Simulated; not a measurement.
# SIBi, r2SCAN: a self-consistent calculation at fixed positions

Program: an electronic-structure code (development build), plane waves with its own PAW datasets. The cell is a known structure type with other elements put in, then strained and with its atoms displaced. It was generated, and needn't be a real material.

## Input

Lengths are in Å, energies in eV and positions fractional. Keys for the starting density, mixing and convergence are left out.

```yaml
crystal:
  lattice:
    - [4.241432, -0.07447, -0.034233]
    - [-2.185209, 3.453012, -0.052866]
    - [-0.053839, -0.127089, 6.479055]
  atoms:
    - { symbol: S, position: [0.666615, 0.443836, 0.414257] }
    - { symbol: I, position: [0.391169, 0.754325, 0.752939] }
    - { symbol: Bi, position: [0.005153, 0.041045, 0.979553] }
kpoints:
  mp_grid: { grid: [5, 5, 3], shift: [0.0, 0.5, 0.5] }
magnetization:
  spin_polarized: false
scf:
  occupations: { method: methfessel_paxton, width: 0.0142 }
  lower_state_search: "off"
hamiltonian:
  pseudopotentials: { kind: paw }
  xc: r2scan
basis:
  ecutwfc: 500
```

## Result

- Free energy: -20841.7775 eV per cell, -6947.2592 eV per atom (its zero depends on the PAW datasets)
- Energy extrapolated to zero smearing: -20841.7775 eV per cell
- Valence electrons: 38
- k-points at the start of the run: 38
- Spin: not polarised

Electrons near each atom are the smooth valence density's integral over a sphere (radii in Å: S 1.32, I 1.40, Bi 1.40). The spheres may overlap, only waves up to 11 Å⁻¹ are summed, and the values aren't ionic charges.

| Atom | Electrons |
|---|---|
| S 1 | 4.98 |
| I 2 | 15.16 |
| Bi 3 | 12.84 |

Long-wave Fourier components of the smooth valence density, as the integral over the cell of the density times exp(-iG·r), in electrons:

| h k l | d, Å | Re | Im |
|---|---|---|---|
| 0 0 1 | 6.474 | 8.32 | 13.7 |
| 1 -1 0 | 3.662 | 2.16 | 7.54 |
| 1 0 0 | 3.542 | -1.30 | -4.66 |
| 0 1 0 | 3.412 | 5.94 | 7.75 |
| 0 0 2 | 3.237 | -1.07 | 5.32 |
| 1 -1 1 | 3.196 | -2.17 | -1.64 |
| 1 -1 -1 | 3.178 | 17.1 | 10.5 |
| 1 0 -1 | 3.155 | 1.34 | 3.84 |
| 0 1 -1 | 3.070 | 20.4 | -3.60 |
| 1 0 1 | 3.062 | 16.6 | -8.61 |
| 0 1 1 | 2.969 | -0.69 | 1.46 |
| 1 -1 2 | 2.433 | 11.9 | -4.12 |
| 1 0 -2 | 2.433 | 12.8 | 5.07 |
| 1 -1 -2 | 2.417 | 10.5 | -7.14 |

This state isn't known to be the ground state.
